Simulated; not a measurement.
# Al2Ti2I2, PBE: a self-consistent calculation at fixed positions

Program: an electronic-structure code (development build), plane waves with its own PAW datasets. The cell is a known structure type with other elements put in, at an estimated volume. It was generated, and needn't be a real material.

## Input

Lengths are in Å, energies in eV and positions fractional. Keys for the starting density, mixing and convergence are left out.

```yaml
crystal:
  lattice:
    - [0.0, 4.272013, 0.0]
    - [4.272013, 0.0, 0.0]
    - [2.136006, 2.136006, -8.336101]
  atoms:
    - { symbol: Al, position: [0.32097, 0.32097, 0.35806] }
    - { symbol: Al, position: [0.67903, 0.67903, 0.64194] }
    - { symbol: Ti, position: [0.5, 0.0, 0.0] }
    - { symbol: Ti, position: [0.0, 0.5, 0.0] }
    - { symbol: I, position: [0.13029, 0.13029, 0.73942] }
    - { symbol: I, position: [0.86971, 0.86971, 0.26058] }
kpoints:
  mp_grid: { grid: [4, 4, 2], shift: [0.5, 0.5, 0.5] }
magnetization:
  spin_polarized: false
scf:
  occupations: { method: cold, width: 0.0697 }
  lower_state_search: "off"
hamiltonian:
  pseudopotentials: { kind: paw }
  xc: pbe
basis:
  ecutwfc: 420
```

## Result

- Free energy: -21097.0128 eV per cell, -3516.1688 eV per atom (its zero depends on the PAW datasets)
- Energy extrapolated to zero smearing: -21097.0089 eV per cell
- Valence electrons: 64
- k-points at the start of the run: 10
- Spin: not polarised

Electrons near each atom are the smooth valence density's integral over a sphere (radii in Å: Al 1.40, Ti 1.40, I 1.40). The spheres may overlap, only waves up to 11 Å⁻¹ are summed, and the values aren't ionic charges.

| Atom | Electrons |
|---|---|
| Al 1 | 1.71 |
| Al 2 | 1.71 |
| Ti 3 | 10.65 |
| Ti 4 | 10.65 |
| I 5 | 15.10 |
| I 6 | 15.10 |

Long-wave Fourier components of the smooth valence density, as its integral over the cell times exp(-iG·r), in electrons:

| h k l | d, Å | Re | Im |
|---|---|---|---|
| 0 0 1 | 8.336 | 17.1 | 0.00 |
| 0 0 2 | 4.168 | -7.35 | 0.00 |
| 0 1 0 | 4.138 | 16.0 | 0.00 |
| 0 1 1 | 4.138 | 16.0 | 0.00 |
| 1 0 0 | 4.138 | 16.0 | 0.00 |
| 1 0 1 | 4.138 | 16.0 | 0.00 |
| 0 1 2 | 3.387 | -15.8 | 0.00 |
| 0 1 -1 | 3.387 | -15.8 | 0.00 |
| 1 0 2 | 3.387 | -15.8 | 0.00 |
| 1 0 -1 | 3.387 | -15.8 | 0.00 |
| 1 1 1 | 3.021 | 6.85 | 0.00 |
| 1 -1 0 | 3.021 | 6.82 | 0.00 |
| 1 1 0 | 2.840 | -15.5 | 0.00 |
| 1 1 2 | 2.840 | -15.5 | 0.00 |

This state isn't known to be the ground state.
